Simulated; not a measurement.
# Ni2F4, LDA with spin-orbit coupling: a self-consistent calculation at fixed positions

Program: an electronic-structure code (development build), plane waves with its own PAW datasets. The cell is a known structure type with other elements put in, then strained and with its atoms displaced. It was generated, and needn't be a real material.

## Input

Lengths are in Å, energies in eV and positions fractional. Keys for the starting density, mixing and convergence are left out.

```yaml
crystal:
  lattice:
    - [4.41913, -0.039201, 0.007464]
    - [-0.038774, 4.4733, -0.007406]
    - [-0.365902, -0.002086, 3.340104]
  atoms:
    - { symbol: Ni, position: [0.998353, 0.007731, 0.009285], spin: 2, spin_axis: [0.99996, -0.00887, 0.00169] }
    - { symbol: Ni, position: [0.493171, 0.50373, 0.515837], spin: 2, spin_axis: [0.99996, -0.00887, 0.00169] }
    - { symbol: F, position: [0.291569, 0.302339, 0.035797] }
    - { symbol: F, position: [0.201848, 0.797897, 0.449317] }
    - { symbol: F, position: [0.695217, 0.700283, 0.954653] }
    - { symbol: F, position: [0.804315, 0.200955, 0.546081] }
kpoints:
  mp_grid: { grid: [4, 4, 5], shift: [0.0, 0.5, 0.5] }
magnetization:
  noncollinear: true
  spin_orbit: true
scf:
  occupations: { method: fermi_dirac }
hamiltonian:
  pseudopotentials: { kind: paw_fr }
  xc: lda
basis:
  ecutwfc: 420
```

## Result

- Free energy: -14719.9589 eV per cell, -2453.3265 eV per atom (its zero depends on the PAW datasets)
- Energy extrapolated to zero smearing: -14719.8916 eV per cell
- Valence electrons: 64
- k-points at the start of the run: 80
- Spin: spinor wavefunctions
- Total spin moment of the cell: about (0.1, 0.2, 0.0) μB

Electrons near each atom are the smooth valence density's integral over a sphere (radii in Å: Ni 1.38, F 0.96). The spheres may overlap, only waves up to 11 Å⁻¹ are summed, and the values aren't ionic charges. The spin moments are the program's own, under a smooth weight round each atom that overlaps its neighbours', so an atom can show some of a neighbour's spin and they needn't add up to the total.

| Atom | Electrons | Spin moment (x, y, z), μB |
|---|---|---|
| Ni 1 | 18.04 | -0.96, 0.16, -0.85 |
| Ni 2 | 17.94 | 1.03, 0.01, 0.87 |
| F 3 | 6.71 | 0.02, 0.01, 0.01 |
| F 4 | 6.71 | -0.01, 0.02, -0.02 |
| F 5 | 6.71 | 0.06, 0.01, 0.04 |
| F 6 | 6.69 | -0.04, 0.02, -0.04 |

Long-wave Fourier components of the smooth valence density, as its integral over the cell times exp(-iG·r), in electrons:

| h k l | d, Å | Re | Im |
|---|---|---|---|
| 0 1 0 | 4.473 | -0.20 | -0.34 |
| 1 0 0 | 4.393 | 0.25 | -0.73 |
| 0 0 1 | 3.341 | 0.19 | 0.75 |
| 1 -1 0 | 3.162 | 29.4 | 2.48 |
| 1 1 0 | 3.107 | 29.3 | -0.73 |
| 1 0 -1 | 2.808 | 25.2 | 2.75 |
| 0 1 -1 | 2.681 | 18.9 | 1.18 |
| 0 1 1 | 2.672 | 19.7 | -3.04 |
| 1 0 1 | 2.532 | 13.8 | -1.63 |
| 1 -1 -1 | 2.388 | 17.9 | -0.74 |
| 1 1 -1 | 2.369 | -17.5 | -0.93 |
| 0 2 0 | 2.236 | 8.48 | -1.59 |
| 1 -1 1 | 2.215 | 13.7 | 1.03 |
| 2 0 0 | 2.197 | 8.48 | 0.87 |

This state isn't known to be the ground state.
